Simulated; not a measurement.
# Tl4In4S8, r2SCAN: a self-consistent calculation at fixed positions

Program: an electronic-structure code (development build), plane waves with its own PAW datasets. The cell is a known structure type with other elements put in, then strained and with its atoms displaced. It was generated, and needn't be a real material.

## Input

Lengths are in Å, energies in eV and positions fractional. Keys for the starting density, mixing and convergence are left out.

```yaml
crystal:
  lattice:
    - [-0.086914, 4.664403, -0.117329]
    - [6.239408, -2.458917, 0.015098]
    - [1.999741, 0.308574, -13.473119]
  atoms:
    - { symbol: Tl, position: [0.049127, 0.984114, 0.756435] }
    - { symbol: Tl, position: [0.003054, 0.998181, 0.232294] }
    - { symbol: Tl, position: [0.565541, 0.022497, 0.510562] }
    - { symbol: Tl, position: [0.534418, 0.030435, 0.01139] }
    - { symbol: In, position: [0.225022, 0.510702, 0.404993] }
    - { symbol: In, position: [0.33593, 0.561188, 0.873316] }
    - { symbol: In, position: [0.783346, 0.448221, 0.637422] }
    - { symbol: In, position: [0.729334, 0.50816, 0.13013] }
    - { symbol: S, position: [0.534859, 0.298385, 0.329719] }
    - { symbol: S, position: [0.796555, 0.307321, 0.800218] }
    - { symbol: S, position: [0.532739, 0.710828, 0.702717] }
    - { symbol: S, position: [0.219122, 0.740714, 0.202757] }
    - { symbol: S, position: [0.285077, 0.217011, 0.595196] }
    - { symbol: S, position: [0.965516, 0.195782, 0.081528] }
    - { symbol: S, position: [0.753128, 0.802893, 0.419921] }
    - { symbol: S, position: [0.021998, 0.768036, 0.917494] }
kpoints:
  mp_grid: { grid: [4, 3, 2], shift: [0.0, 0.5, 0.0] }
magnetization:
  spin_polarized: false
scf:
  occupations: { method: fermi_dirac }
  lower_state_search: "off"
hamiltonian:
  pseudopotentials: { kind: paw }
  xc: r2scan
basis:
  ecutwfc: 500
```

## Result

- Free energy: -75528.5719 eV per cell, -4720.5357 eV per atom (its zero depends on the PAW datasets)
- Energy extrapolated to zero smearing: -75528.4535 eV per cell
- Valence electrons: 152
- k-points at the start of the run: 14
- Spin: not polarised

Electrons near each atom are the smooth valence density's integral over a sphere (radii in Å: Tl 1.40, In 1.40, S 1.32). The spheres may overlap, only waves up to 11 Å⁻¹ are summed, and the values aren't ionic charges.

| Atom | Electrons |
|---|---|
| Tl 1 | 11.36 |
| Tl 2 | 11.41 |
| Tl 3 | 11.32 |
| Tl 4 | 11.42 |
| In 5 | 11.31 |
| In 6 | 11.44 |
| In 7 | 11.55 |
| In 8 | 11.34 |
| S 9 | 5.20 |
| S 10 | 5.36 |
| S 11 | 5.38 |
| S 12 | 5.38 |
| S 13 | 5.44 |
| S 14 | 5.56 |
| S 15 | 5.33 |
| S 16 | 5.33 |

Long-wave Fourier components of the smooth valence density, as the integral over the cell of the density times exp(-iG·r), in electrons:

| h k l | d, Å | Re | Im |
|---|---|---|---|
| 0 0 1 | 13.445 | -0.04 | 3.19 |
| 0 0 2 | 6.723 | -3.99 | -3.99 |
| 0 1 0 | 6.118 | 0.21 | -0.04 |
| 0 1 1 | 5.926 | 3.05 | 2.41 |
| 0 1 -1 | 5.269 | 2.56 | 8.07 |
| 0 1 2 | 4.921 | -7.95 | -9.52 |
| 0 0 3 | 4.482 | -6.82 | -6.88 |
| 1 -1 0 | 4.421 | -2.34 | -1.92 |
| 1 0 0 | 4.287 | -1.04 | 5.96 |
| 0 1 -2 | 4.211 | 13.8 | 0.39 |
| 1 0 1 | 4.210 | 5.14 | -2.68 |
| 1 -1 -1 | 4.209 | -0.07 | -1.65 |
| 1 -1 1 | 4.191 | -1.50 | -5.79 |
| 1 0 -1 | 3.969 | 4.33 | 2.52 |

This state isn't known to be the ground state.
